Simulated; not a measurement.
# Na4Zn2B2O8, a composed functional: a self-consistent calculation at fixed positions

Program: an electronic-structure code (development build), plane waves with its own PAW datasets. The cell is a known structure type with other elements put in, at an estimated volume, with no exact symmetry. It was generated, and needn't be a real material.

## Input

Lengths are in Å, energies in eV and positions fractional. Keys for the starting density, mixing and convergence are left out.

```yaml
crystal:
  lattice:
    - [6.88847811, 0.15175344, -0.11475477]
    - [0.11759779, 5.26640228, -0.08859369]
    - [-0.09463575, -0.08553383, 5.28787071]
  atoms:
    - { symbol: Na, position: [0.743287, 0.697784, 0.996589] }
    - { symbol: Na, position: [0.246265, 0.309772, 0.502999] }
    - { symbol: Na, position: [0.506462, 0.16841, 0.000916] }
    - { symbol: Na, position: [0.002896, 0.825917, 0.498072] }
    - { symbol: Zn, position: [0.999717, 0.197269, 0.995367] }
    - { symbol: Zn, position: [0.505557, 0.804965, 0.499967] }
    - { symbol: B, position: [0.24692, 0.687602, 0.001727] }
    - { symbol: B, position: [0.743002, 0.316199, 0.501118] }
    - { symbol: O, position: [0.728276, 0.601004, 0.433249] }
    - { symbol: O, position: [0.230749, 0.392405, 0.936303] }
    - { symbol: O, position: [0.554386, 0.159643, 0.437135] }
    - { symbol: O, position: [0.054774, 0.850657, 0.931031] }
    - { symbol: O, position: [0.937323, 0.216343, 0.359128] }
    - { symbol: O, position: [0.434925, 0.781533, 0.858795] }
    - { symbol: O, position: [0.292872, 0.693041, 0.299182] }
    - { symbol: O, position: [0.785256, 0.311133, 0.80266] }
kpoints:
  mp_grid: { grid: [3, 4, 4], shift: [0.0, 0.0, 0.5] }
magnetization:
  spin_polarized: false
scf:
  occupations: { method: fermi_dirac, width: 0.0286 }
  lower_state_search: "off"
hamiltonian:
  pseudopotentials: { kind: paw }
  xc:
    exchange: { pbe: { weight: 1.0, kappa: 0.718, mu: 0.2205 } }
    correlation: lyp
basis:
  ecutwfc: 420
```

## Result

- Free energy: -17445.3592 eV per cell, -1090.3349 eV per atom (its zero depends on the PAW datasets)
- Energy extrapolated to zero smearing: -17445.3288 eV per cell
- Valence electrons: 114
- k-points at the start of the run: 24
- Spin: not polarised

Electrons near each atom are the smooth valence density's integral over a sphere (radii in Å: Na 1.40, Zn 1.40, B 1.15, O 0.95). The spheres may overlap, only waves up to 11 Å⁻¹ are summed, and the values aren't ionic charges.

| Atom | Electrons |
|---|---|
| Na 1 | 8.47 |
| Na 2 | 8.46 |
| Na 3 | 8.51 |
| Na 4 | 8.47 |
| Zn 5 | 12.14 |
| Zn 6 | 12.10 |
| B 7 | 3.67 |
| B 8 | 3.73 |
| O 9 | 5.72 |
| O 10 | 5.68 |
| O 11 | 5.69 |
| O 12 | 5.72 |
| O 13 | 5.67 |
| O 14 | 5.67 |
| O 15 | 5.69 |
| O 16 | 5.70 |

Long-wave Fourier components of the smooth valence density, as its integral over the cell times exp(-iG·r), in electrons:

| h k l | d, Å | Re | Im |
|---|---|---|---|
| 1 0 0 | 6.880 | -0.54 | 0.53 |
| 0 0 1 | 5.284 | 0.07 | 0.55 |
| 0 1 0 | 5.261 | 2.91 | -0.11 |
| 1 1 0 | 4.270 | -0.42 | -9.87 |
| 1 0 -1 | 4.260 | 10.0 | -0.36 |
| 1 0 1 | 4.124 | 7.93 | -0.92 |
| 1 -1 0 | 4.094 | 0.88 | 9.94 |
| 0 1 -1 | 3.789 | -0.06 | -8.65 |
| 0 1 1 | 3.670 | 1.29 | -8.41 |
| 2 0 0 | 3.440 | 11.6 | 0.48 |
| 1 1 -1 | 3.399 | 0.37 | 0.25 |
| 1 1 1 | 3.248 | 3.54 | -1.21 |
| 1 -1 1 | 3.244 | 2.95 | 0.11 |
| 1 -1 -1 | 3.228 | -0.04 | 0.61 |

This state isn't known to be the ground state.
